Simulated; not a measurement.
# Br6Au2Rb2, PBE: a self-consistent calculation at fixed positions

Program: an electronic-structure code (development build), plane waves with its own PAW datasets. The cell is strained, with displaced atoms. It was generated, and needn't be a real material.

## Input

Lengths are in Å, energies in eV and positions fractional. Keys for the starting density, mixing and convergence are left out.

```yaml
crystal:
  lattice:
    - [-0.004802, 7.276, 0.00669]
    - [3.188381, -3.635022, 5.523324]
    - [5.370362, 3.629373, -5.516975]
  atoms:
    - { symbol: Br, position: [0.221654, 0.175052, 0.653284] }
    - { symbol: Br, position: [0.704427, 0.799535, 0.347637] }
    - { symbol: Au, position: [0.006511, 0.010976, 0.016307] }
    - { symbol: Rb, position: [0.781557, 0.303939, 0.740927] }
    - { symbol: Rb, position: [0.258289, 0.765407, 0.298129] }
    - { symbol: Au, position: [0.529931, 0.469558, 0.459817] }
    - { symbol: Br, position: [0.289116, 0.269135, 0.176857] }
    - { symbol: Br, position: [0.19381, 0.765122, 0.858942] }
    - { symbol: Br, position: [0.696268, 0.733499, 0.790804] }
    - { symbol: Br, position: [0.771817, 0.213264, 0.160428] }
kpoints:
  mp_grid: { grid: [3, 3, 3], shift: [0.0, 0.5, 0.5] }
magnetization:
  spin_polarized: false
scf:
  occupations: { method: cold, width: 0.1006 }
  lower_state_search: "off"
hamiltonian:
  pseudopotentials: { kind: paw }
  xc: pbe
basis:
  ecutwfc: 420
```

## Result

- Free energy: -49540.0139 eV per cell, -4954.0014 eV per atom (its zero depends on the PAW datasets)
- Energy extrapolated to zero smearing: -49540.0139 eV per cell
- Valence electrons: 98
- k-points at the start of the run: 14
- Spin: not polarised

Electrons near each atom are the smooth valence density's integral over a sphere (radii in Å: Br 1.40, Au 1.40, Rb 1.40). The spheres may overlap, only waves up to 11 Å⁻¹ are summed, and the values aren't ionic charges.

| Atom | Electrons |
|---|---|
| Br 1 | 6.02 |
| Br 2 | 6.07 |
| Au 3 | 17.87 |
| Rb 4 | 7.44 |
| Rb 5 | 7.44 |
| Au 6 | 17.64 |
| Br 7 | 6.07 |
| Br 8 | 6.13 |
| Br 9 | 5.96 |
| Br 10 | 6.13 |

Long-wave Fourier components of the smooth valence density, as its integral over the cell times exp(-iG·r), in electrons:

| h k l | d, Å | Re | Im |
|---|---|---|---|
| 0 0 1 | 7.412 | 2.07 | -5.66 |
| 0 1 0 | 6.138 | 3.48 | -3.39 |
| 1 0 0 | 6.082 | 0.11 | 2.29 |
| 1 -1 1 | 6.072 | 0.89 | 0.91 |
| 0 1 -1 | 5.524 | 28.0 | 0.12 |
| 1 -1 0 | 5.501 | 28.1 | -5.15 |
| 1 0 1 | 5.496 | 27.4 | 3.04 |
| 0 1 1 | 4.199 | 28.1 | -0.51 |
| 1 0 -1 | 4.175 | 33.3 | -8.29 |
| 1 -1 2 | 4.166 | 31.3 | -5.68 |
| 0 0 2 | 3.706 | 4.80 | 5.34 |
| 1 1 0 | 3.673 | 29.9 | -6.11 |
| 1 -2 1 | 3.670 | 27.8 | -1.19 |
| 1 -1 -1 | 3.643 | -5.66 | 8.10 |

This state isn't known to be the ground state.
